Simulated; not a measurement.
# Ru2Pt2Si2, PBE with spin-orbit coupling: a self-consistent calculation at fixed positions

Program: an electronic-structure code (development build), plane waves with its own PAW datasets. The cell is a known structure type with other elements put in, then strained and with its atoms displaced. It was generated, and needn't be a real material.

## Input

Lengths are in Å, energies in eV and positions fractional. Keys for the starting density, mixing and convergence are left out.

```yaml
crystal:
  lattice:
    - [3.839513, 0.003964, 0.023009]
    - [0.003964, 3.907576, -0.032174]
    - [0.037795, -0.052849, 6.45933]
  atoms:
    - { symbol: Ru, position: [0.725696, 0.26729, 0.008196] }
    - { symbol: Ru, position: [0.253529, 0.733402, 0.997905] }
    - { symbol: Pt, position: [0.243399, 0.240359, 0.692515] }
    - { symbol: Pt, position: [0.744562, 0.756533, 0.321968] }
    - { symbol: Si, position: [0.242531, 0.268101, 0.176649] }
    - { symbol: Si, position: [0.764209, 0.748344, 0.821736] }
kpoints:
  mp_grid: { grid: [5, 5, 3], shift: [0.0, 0.0, 0.5] }
magnetization:
  noncollinear: true
  spin_orbit: true
scf:
  occupations: { method: fermi_dirac }
hamiltonian:
  pseudopotentials: { kind: paw_fr }
  xc: pbe
basis:
  ecutwfc: 420
```

## Result

- Free energy: -38145.8865 eV per cell, -6357.6477 eV per atom (its zero depends on the PAW datasets)
- Energy extrapolated to zero smearing: -38145.8108 eV per cell
- Valence electrons: 76
- k-points at the start of the run: 38
- Spin: spinor wavefunctions, with every site's spin moment under 0.01 μB

Electrons near each atom are the smooth valence density's integral over a sphere (radii in Å: Ru 1.40, Pt 1.40, Si 1.40). The spheres may overlap, only waves up to 11 Å⁻¹ are summed, and the values aren't ionic charges.

| Atom | Electrons |
|---|---|
| Ru 1 | 15.99 |
| Ru 2 | 15.99 |
| Pt 3 | 16.76 |
| Pt 4 | 16.71 |
| Si 5 | 4.45 |
| Si 6 | 4.27 |

Long-wave Fourier components of the smooth valence density, as its integral over the cell times exp(-iG·r), in electrons:

| h k l | d, Å | Re | Im |
|---|---|---|---|
| 0 0 1 | 6.458 | 18.5 | 0.04 |
| 0 1 0 | 3.907 | -1.43 | 0.03 |
| 1 0 0 | 3.839 | -1.70 | -0.13 |
| 0 1 -1 | 3.368 | -21.5 | -1.42 |
| 0 1 1 | 3.319 | 15.7 | -0.58 |
| 1 0 1 | 3.317 | 18.2 | -0.18 |
| 1 0 -1 | 3.283 | -21.5 | -2.09 |
| 0 0 2 | 3.229 | 3.33 | 0.63 |
| 1 1 0 | 2.741 | -3.49 | 0.33 |
| 1 -1 0 | 2.736 | 3.83 | -0.59 |
| 1 -1 1 | 2.537 | -21.5 | -0.64 |
| 1 1 -1 | 2.526 | 21.5 | 1.97 |
| 1 1 1 | 2.521 | 23.4 | 0.79 |
| 0 1 -2 | 2.509 | 12.6 | 1.14 |

This state isn't known to be the ground state.
